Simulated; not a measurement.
# PrO6C3H3, PBE: a self-consistent calculation at fixed positions

Program: an electronic-structure code (development build), plane waves with its own PAW datasets. The cell matches entry 7004548 of the Crystallography Open Database, at 0.975 times its volume per atom.

## Input

Lengths are in Å, energies in eV and positions fractional. Keys for the starting density, mixing and convergence are left out.

```yaml
crystal:
  lattice:
    - [5.272661, 3.044175, 1.348806]
    - [-5.272661, 3.044175, 1.348806]
    - [0.0, -6.088341, 1.348806]
  atoms:
    - { symbol: Pr, position: [0.4832, 0.4833, 0.4832] }
    - { symbol: O, position: [0.3673, 0.3673, 0.7706] }
    - { symbol: O, position: [0.7706, 0.3673, 0.3673] }
    - { symbol: O, position: [0.3673, 0.7706, 0.3673] }
    - { symbol: O, position: [0.0705, 0.0705, 0.8155] }
    - { symbol: O, position: [0.8155, 0.0705, 0.0705] }
    - { symbol: O, position: [0.0705, 0.8155, 0.0705] }
    - { symbol: C, position: [0.097, 0.0969, 0.6381] }
    - { symbol: C, position: [0.6381, 0.097, 0.0969] }
    - { symbol: C, position: [0.0969, 0.6381, 0.097] }
    - { symbol: H, position: [0.869762, 0.869892, 0.352043] }
    - { symbol: H, position: [0.352043, 0.869763, 0.869892] }
    - { symbol: H, position: [0.869892, 0.352043, 0.869763] }
kpoints:
  mp_grid: { grid: [5, 5, 5], shift: [0.5, 0.5, 0.5] }
magnetization:
  spin_polarized: false
scf:
  occupations: { method: fermi_dirac }
  lower_state_search: "off"
hamiltonian:
  pseudopotentials: { kind: paw }
  xc: pbe
basis:
  ecutwfc: 420
```

## Result

- Free energy: -11142.2789 eV per cell, -857.0984 eV per atom (its zero depends on the PAW datasets)
- Energy extrapolated to zero smearing: -11142.0179 eV per cell
- Valence electrons: 64
- k-points at the start of the run: 63
- Spin: not polarised

Electrons near each atom are the smooth valence density's integral over a sphere (radii in Å: Pr 1.40, O 0.95, C 1.06, H 0.66). The spheres may overlap, only waves up to 11 Å⁻¹ are summed, and the values aren't ionic charges.

| Atom | Electrons |
|---|---|
| Pr 1 | 10.31 |
| O 2 | 6.00 |
| O 3 | 6.00 |
| O 4 | 6.00 |
| O 5 | 6.00 |
| O 6 | 6.00 |
| O 7 | 6.00 |
| C 8 | 5.75 |
| C 9 | 5.75 |
| C 10 | 5.75 |
| H 11 | 0.93 |
| H 12 | 0.93 |
| H 13 | 0.93 |

Long-wave Fourier components of the smooth valence density, as its integral over the cell times exp(-iG·r), in electrons:

| h k l | d, Å | Re | Im |
|---|---|---|---|
| 1 -1 0 | 5.273 | 7.26 | 0.00 |
| 1 0 -1 | 5.273 | 7.26 | 0.00 |
| 0 1 -1 | 5.273 | 7.26 | -0.01 |
| 0 1 0 | 3.700 | 0.91 | -3.34 |
| 1 0 0 | 3.700 | 0.91 | -3.35 |
| 0 0 1 | 3.700 | 0.91 | -3.35 |
| 1 -2 1 | 3.044 | -7.93 | 1.66 |
| 2 -1 -1 | 3.044 | -7.93 | -1.65 |
| 1 1 -2 | 3.044 | -7.93 | 1.65 |
| 1 1 -1 | 3.028 | -4.73 | 15.9 |
| 1 -1 1 | 3.028 | -4.73 | 15.9 |
| 1 -1 -1 | 3.028 | -4.73 | -15.9 |
| 2 -2 0 | 2.636 | 14.3 | 0.01 |
| 2 0 -2 | 2.636 | 14.3 | 0.00 |

This state isn't known to be the ground state.
